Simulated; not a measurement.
# VRu, a composed functional: a self-consistent calculation at fixed positions

Program: an electronic-structure code (development build), plane waves with its own PAW datasets. The cell matches entry 1527761 of the Crystallography Open Database, at 1.005 times its volume per atom.

## Input

Lengths are in Å, energies in eV and positions fractional. Keys for the starting density, mixing and convergence are left out.

```yaml
crystal:
  lattice:
    - [2.99509669, 0.0, 0.0]
    - [0.0, 2.99509669, 0.0]
    - [0.0, 0.0, 2.99509669]
  atoms:
    - { symbol: V, position: [0.5, 0.5, 0.5] }
    - { symbol: Ru, position: [0.0, 0.0, 0.0] }
kpoints:
  mp_grid: { grid: [6, 6, 6], shift: [0.0, 0.0, 0.0] }
magnetization:
  spin_polarized: false
scf:
  occupations: { method: cold, width: 0.0905 }
  lower_state_search: "off"
hamiltonian:
  pseudopotentials: { kind: paw }
  xc: { exchange: { pbe: 0.66, b88: 0.34 }, correlation: pbe }
basis:
  ecutwfc: 420
```

## Result

- Free energy: -8799.1804 eV per cell, -4399.5902 eV per atom (its zero depends on the PAW datasets)
- Energy extrapolated to zero smearing: -8799.1792 eV per cell
- Valence electrons: 29
- k-points at the start of the run: 20
- Spin: not polarised

Electrons near each atom are the smooth valence density's integral over a sphere (radii in Å: V 1.40, Ru 1.40). The spheres may overlap, only waves up to 11 Å⁻¹ are summed, and the values aren't ionic charges.

| Atom | Electrons |
|---|---|
| V 1 | 12.59 |
| Ru 2 | 15.39 |

Long-wave Fourier components of the smooth valence density, as its integral over the cell times exp(-iG·r), in electrons:

| h k l | d, Å | Re | Im |
|---|---|---|---|
| 0 0 1 | 2.995 | 1.30 | 0.00 |
| 0 1 0 | 2.995 | 1.30 | 0.00 |
| 1 0 0 | 2.995 | 1.30 | 0.00 |
| 0 1 1 | 2.118 | 12.3 | 0.00 |
| 0 1 -1 | 2.118 | 12.3 | 0.00 |
| 1 0 1 | 2.118 | 12.3 | 0.00 |
| 1 0 -1 | 2.118 | 12.3 | 0.00 |
| 1 1 0 | 2.118 | 12.3 | 0.00 |
| 1 -1 0 | 2.118 | 12.3 | 0.00 |
| 1 1 1 | 1.729 | -0.33 | 0.00 |
| 1 1 -1 | 1.729 | -0.33 | 0.00 |
| 1 -1 1 | 1.729 | -0.33 | 0.00 |
| 1 -1 -1 | 1.729 | -0.33 | 0.00 |
| 0 0 2 | 1.498 | 6.73 | 0.00 |

This state isn't known to be the ground state.
